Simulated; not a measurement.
# CdBr2, PBE with spin-orbit coupling: a self-consistent calculation at fixed positions

Program: an electronic-structure code (development build), plane waves with its own PAW datasets. The cell is a known structure type with other elements put in, then strained and with its atoms displaced. It was generated, and needn't be a real material.

## Input

Lengths are in Å, energies in eV and positions fractional. Keys for the starting density, mixing and convergence are left out.

```yaml
crystal:
  lattice:
    - [4.079071, -0.021474, 0.036938]
    - [-2.058132, 3.484943, -0.002918]
    - [0.071229, -2.287534, 6.484282]
  atoms:
    - { symbol: Cd, position: [0.004434, 0.988436, 0.977067] }
    - { symbol: Br, position: [0.235101, 0.524258, 0.739334] }
    - { symbol: Br, position: [0.800104, 0.501733, 0.286923] }
kpoints:
  mp_grid: { grid: [5, 6, 3], shift: [0.0, 0.5, 0.0] }
magnetization:
  noncollinear: true
  spin_orbit: true
scf:
  occupations: { method: fermi_dirac }
hamiltonian:
  pseudopotentials: { kind: paw_fr }
  xc: pbe
basis:
  ecutwfc: 420
```

## Result

- Free energy: -13826.4837 eV per cell, -4608.8279 eV per atom (its zero depends on the PAW datasets)
- Energy extrapolated to zero smearing: -13826.4837 eV per cell
- Valence electrons: 34
- k-points at the start of the run: 45
- Spin: spinor wavefunctions, with every site's spin moment under 0.01 μB

Electrons near each atom are the smooth valence density's integral over a sphere (radii in Å: Cd 1.40, Br 1.40). The spheres may overlap, only waves up to 11 Å⁻¹ are summed, and the values aren't ionic charges.

| Atom | Electrons |
|---|---|
| Cd 1 | 18.48 |
| Br 2 | 6.04 |
| Br 3 | 5.98 |

Long-wave Fourier components of the smooth valence density, as its integral over the cell times exp(-iG·r), in electrons:

| h k l | d, Å | Re | Im |
|---|---|---|---|
| 0 0 1 | 6.494 | 16.1 | 2.62 |
| 1 -1 0 | 3.470 | 12.5 | -1.41 |
| 1 0 0 | 3.458 | 16.0 | -0.56 |
| 0 1 -1 | 3.415 | 15.9 | -1.04 |
| 1 -1 1 | 3.334 | 8.08 | 1.33 |
| 0 1 0 | 3.281 | 7.55 | 1.58 |
| 1 0 -1 | 3.274 | 7.36 | -2.25 |
| 0 0 2 | 3.247 | 7.30 | 5.08 |
| 1 0 1 | 2.870 | 17.8 | 0.59 |
| 1 -1 -1 | 2.845 | 17.6 | -2.88 |
| 0 1 -2 | 2.816 | 17.2 | -2.38 |
| 1 -1 2 | 2.632 | 14.2 | 1.85 |
| 0 1 1 | 2.605 | 12.0 | 2.57 |
| 1 0 -2 | 2.578 | 11.7 | -3.72 |

This state isn't known to be the ground state.
